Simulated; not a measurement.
# SbRh2, PBE: a self-consistent calculation at fixed positions

Program: an electronic-structure code (development build), plane waves with its own PAW datasets. The cell is a known structure type with other elements put in, at an estimated volume. It was generated, and needn't be a real material.

## Input

Lengths are in Å, energies in eV and positions fractional. Keys for the starting density, mixing and convergence are left out.

```yaml
crystal:
  lattice:
    - [0.0, 2.95558, 2.95558]
    - [2.95558, 0.0, 2.95558]
    - [2.95558, 2.95558, 0.0]
  atoms:
    - { symbol: Sb, position: [0.0, 0.0, 0.0] }
    - { symbol: Rh, position: [0.25, 0.25, 0.25] }
    - { symbol: Rh, position: [0.75, 0.75, 0.75] }
kpoints:
  mp_grid: { grid: [5, 5, 5], shift: [0.0, 0.0, 0.0] }
magnetization:
  spin_polarized: false
scf:
  occupations: { method: fermi_dirac }
  lower_state_search: "off"
hamiltonian:
  pseudopotentials: { kind: paw }
  xc: pbe
basis:
  ecutwfc: 420
```

## Result

- Free energy: -19291.0297 eV per cell, -6430.3432 eV per atom (its zero depends on the PAW datasets)
- Energy extrapolated to zero smearing: -19291.0089 eV per cell
- Valence electrons: 49
- k-points at the start of the run: 10
- Spin: not polarised

Electrons near each atom are the smooth valence density's integral over a sphere (radii in Å: Sb 1.40, Rh 1.40). The spheres may overlap, only waves up to 11 Å⁻¹ are summed, and the values aren't ionic charges.

| Atom | Electrons |
|---|---|
| Sb 1 | 13.68 |
| Rh 2 | 16.48 |
| Rh 3 | 16.48 |

Long-wave Fourier components of the smooth valence density, as the integral over the cell of the density times exp(-iG·r), in electrons:

| h k l | d, Å | Re | Im |
|---|---|---|---|
| 1 1 1 | 3.413 | 9.73 | 0.00 |
| 0 0 1 | 3.413 | 9.73 | 0.00 |
| 0 1 0 | 3.413 | 9.73 | 0.00 |
| 1 0 0 | 3.413 | 9.73 | 0.00 |
| 0 1 1 | 2.956 | -12.4 | 0.00 |
| 1 0 1 | 2.956 | -12.4 | 0.00 |
| 1 1 0 | 2.956 | -12.4 | 0.00 |
| 1 1 2 | 2.090 | 20.5 | 0.00 |
| 1 2 1 | 2.090 | 20.5 | 0.00 |
| 1 -1 0 | 2.090 | 20.5 | 0.00 |
| 2 1 1 | 2.090 | 20.5 | 0.00 |
| 0 1 -1 | 2.090 | 20.5 | 0.00 |
| 1 0 -1 | 2.090 | 20.5 | 0.00 |
| 1 2 2 | 1.782 | 4.98 | 0.00 |

This state isn't known to be the ground state.
